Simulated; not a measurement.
# Zr2Au, a composed functional: a self-consistent calculation at fixed positions

Program: an electronic-structure code (development build), plane waves with its own PAW datasets. The cell is a known structure type with other elements put in, then strained and with its atoms displaced. It was generated, and needn't be a real material.

## Input

Lengths are in Å, energies in eV and positions fractional. Keys for the starting density, mixing and convergence are left out.

```yaml
crystal:
  lattice:
    - [-0.044511, 3.180833, -0.000302]
    - [3.237621, -0.044511, -0.002525]
    - [1.600989, 1.568692, -5.549776]
  atoms:
    - { symbol: Zr, position: [0.386438, 0.36777, 0.298656] }
    - { symbol: Zr, position: [0.617835, 0.609878, 0.710242] }
    - { symbol: Au, position: [0.054542, 0.0418, 0.969673] }
kpoints:
  mp_grid: { grid: [6, 6, 3], shift: [0.5, 0.0, 0.5] }
magnetization:
  spin_polarized: false
scf:
  occupations: { method: fermi_dirac, width: 0.0179 }
  lower_state_search: "off"
hamiltonian:
  pseudopotentials: { kind: paw }
  xc: { exchange: r2scan, correlation: pbesol }
basis:
  ecutwfc: 500
```

## Result

- Free energy: -21581.3261 eV per cell, -7193.7754 eV per atom (its zero depends on the PAW datasets)
- Energy extrapolated to zero smearing: -21581.3251 eV per cell
- Valence electrons: 43
- k-points at the start of the run: 54
- Spin: not polarised

Electrons near each atom are the smooth valence density's integral over a sphere (radii in Å: Zr 1.40, Au 1.40). The spheres may overlap, only waves up to 11 Å⁻¹ are summed, and the values aren't ionic charges.

| Atom | Electrons |
|---|---|
| Zr 1 | 10.07 |
| Zr 2 | 10.32 |
| Au 3 | 18.36 |

Long-wave Fourier components of the smooth valence density, as its integral over the cell times exp(-iG·r), in electrons:

| h k l | d, Å | Re | Im |
|---|---|---|---|
| 0 0 1 | 5.548 | 10.7 | 3.25 |
| 0 1 1 | 3.108 | 6.38 | -1.17 |
| 0 1 0 | 3.106 | 2.81 | -3.77 |
| 1 0 1 | 3.057 | 6.57 | -1.65 |
| 1 0 0 | 3.057 | 2.23 | -3.90 |
| 0 0 2 | 2.774 | 1.10 | 4.61 |
| 0 1 2 | 2.438 | 18.0 | 1.23 |
| 0 1 -1 | 2.434 | 16.0 | -3.39 |
| 1 0 2 | 2.412 | 17.8 | -0.26 |
| 1 0 -1 | 2.411 | 15.3 | -4.62 |
| 1 -1 0 | 2.300 | 16.8 | -1.37 |
| 1 1 1 | 2.237 | 14.9 | -3.17 |
| 1 -1 -1 | 2.126 | 5.81 | -2.00 |
| 1 -1 1 | 2.124 | 5.61 | 1.10 |

This state isn't known to be the ground state.
